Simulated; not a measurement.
# Ho2O2Cl2, a composed functional: a self-consistent calculation at fixed positions

Program: an electronic-structure code (development build), plane waves with its own PAW datasets. The cell matches entry 9009168 of the Crystallography Open Database, at 1.007 times its volume per atom.

## Input

Lengths are in Å, energies in eV and positions fractional. Keys for the starting density, mixing and convergence are left out.

```yaml
crystal:
  lattice:
    - [3.902418, 0.0, 0.0]
    - [0.0, 3.902418, 0.0]
    - [0.0, 0.0, 6.617972]
  atoms:
    - { symbol: Ho, position: [0.0, 0.5, 0.17] }
    - { symbol: Ho, position: [0.5, 0.0, 0.83] }
    - { symbol: O, position: [0.0, 0.0, 0.0] }
    - { symbol: O, position: [0.5, 0.5, 0.0] }
    - { symbol: Cl, position: [0.0, 0.5, 0.63] }
    - { symbol: Cl, position: [0.5, 0.0, 0.37] }
kpoints:
  mp_grid: { grid: [5, 5, 3], shift: [0.5, 0.5, 0.0] }
magnetization:
  spin_polarized: false
scf:
  occupations: { method: fermi_dirac }
  lower_state_search: standard
hamiltonian:
  pseudopotentials: { kind: paw }
  xc: { exchange: r2scan, correlation: pbesol }
basis:
  ecutwfc: 500
```

## Result

- Free energy: -26005.5087 eV per cell, -4334.2515 eV per atom (its zero depends on the PAW datasets)
- Energy extrapolated to zero smearing: -26005.1661 eV per cell
- Valence electrons: 68
- k-points at the start of the run: 38 (the crystal's symmetry wasn't imposed)
- Spin: not polarised

Electrons near each atom are the smooth valence density's integral over a sphere (radii in Å: Ho 1.40, O 0.95, Cl 1.28). The spheres may overlap, only waves up to 11 Å⁻¹ are summed, and the values aren't ionic charges.

| Atom | Electrons |
|---|---|
| Ho 1 | 18.88 |
| Ho 2 | 18.88 |
| O 3 | 5.79 |
| O 4 | 5.79 |
| Cl 5 | 6.30 |
| Cl 6 | 6.30 |

Long-wave Fourier components of the smooth valence density, as its integral over the cell times exp(-iG·r), in electrons:

| h k l | d, Å | Re | Im |
|---|---|---|---|
| 0 0 1 | 6.618 | 21.1 | 0.00 |
| 1 0 0 | 3.902 | 0.00 | 0.03 |
| 0 1 1 | 3.361 | 0.00 | 19.3 |
| 0 1 -1 | 3.361 | 0.00 | -19.3 |
| 1 0 1 | 3.361 | 0.00 | -19.3 |
| 1 0 -1 | 3.361 | 0.00 | 19.3 |
| 0 0 2 | 3.309 | -6.07 | 0.00 |
| 1 1 0 | 2.759 | -22.9 | 0.00 |
| 1 -1 0 | 2.759 | -22.9 | 0.00 |
| 1 1 1 | 2.547 | 0.33 | 0.00 |
| 1 1 -1 | 2.547 | 0.37 | 0.00 |
| 1 -1 1 | 2.547 | 0.33 | 0.00 |
| 1 -1 -1 | 2.547 | 0.37 | 0.00 |
| 0 1 2 | 2.524 | 0.00 | 25.2 |

This state isn't known to be the ground state.
